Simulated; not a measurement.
# Sr2OsC4, r2SCAN: a self-consistent calculation at fixed positions

Program: an electronic-structure code (development build), plane waves with its own PAW datasets. The cell is a known structure type with other elements put in, at an estimated volume. It was generated, and needn't be a real material.

## Input

Lengths are in Å, energies in eV and positions fractional. Keys for the starting density, mixing and convergence are left out.

```yaml
crystal:
  lattice:
    - [0.0, 3.813869, 0.0]
    - [3.813869, 0.0, 0.0]
    - [1.906934, 1.906934, -6.257267]
  atoms:
    - { symbol: Sr, position: [0.3538, 0.3538, 0.2924] }
    - { symbol: Sr, position: [0.6462, 0.6462, 0.7076] }
    - { symbol: Os, position: [0.0, 0.0, 0.0] }
    - { symbol: C, position: [0.5, 0.0, 0.0] }
    - { symbol: C, position: [0.0, 0.5, 0.0] }
    - { symbol: C, position: [0.163, 0.163, 0.674] }
    - { symbol: C, position: [0.837, 0.837, 0.326] }
kpoints:
  mp_grid: { grid: [5, 5, 3], shift: [0.0, 0.0, 0.5] }
magnetization:
  spin_polarized: false
scf:
  occupations: { method: cold, width: 0.0129 }
  lower_state_search: "off"
hamiltonian:
  pseudopotentials: { kind: paw }
  xc: r2scan
basis:
  ecutwfc: 500
```

## Result

- Free energy: -19505.6503 eV per cell, -2786.5215 eV per atom (its zero depends on the PAW datasets)
- Energy extrapolated to zero smearing: -19505.6502 eV per cell
- Valence electrons: 52
- k-points at the start of the run: 24
- Spin: not polarised

Electrons near each atom are the smooth valence density's integral over a sphere (radii in Å: Sr 1.40, Os 1.40, C 1.06). The spheres may overlap, only waves up to 11 Å⁻¹ are summed, and the values aren't ionic charges.

| Atom | Electrons |
|---|---|
| Sr 1 | 8.35 |
| Sr 2 | 8.35 |
| Os 3 | 16.24 |
| C 4 | 4.06 |
| C 5 | 4.06 |
| C 6 | 3.62 |
| C 7 | 3.62 |

Long-wave Fourier components of the smooth valence density, as its integral over the cell times exp(-iG·r), in electrons:

| h k l | d, Å | Re | Im |
|---|---|---|---|
| 0 0 1 | 6.257 | 13.3 | 0.00 |
| 0 1 0 | 3.648 | 6.53 | 0.00 |
| 0 1 1 | 3.648 | 6.53 | 0.00 |
| 1 0 0 | 3.648 | 6.53 | 0.00 |
| 1 0 1 | 3.648 | 6.53 | 0.00 |
| 0 0 2 | 3.129 | 3.11 | 0.00 |
| 0 1 2 | 2.815 | 12.0 | 0.00 |
| 0 1 -1 | 2.815 | 12.0 | 0.00 |
| 1 0 2 | 2.815 | 12.0 | 0.00 |
| 1 0 -1 | 2.815 | 12.0 | 0.00 |
| 1 1 1 | 2.697 | 16.1 | 0.00 |
| 1 -1 0 | 2.697 | 16.2 | 0.00 |
| 1 1 0 | 2.477 | -0.12 | 0.00 |
| 1 1 2 | 2.477 | -0.11 | 0.00 |

This state isn't known to be the ground state.
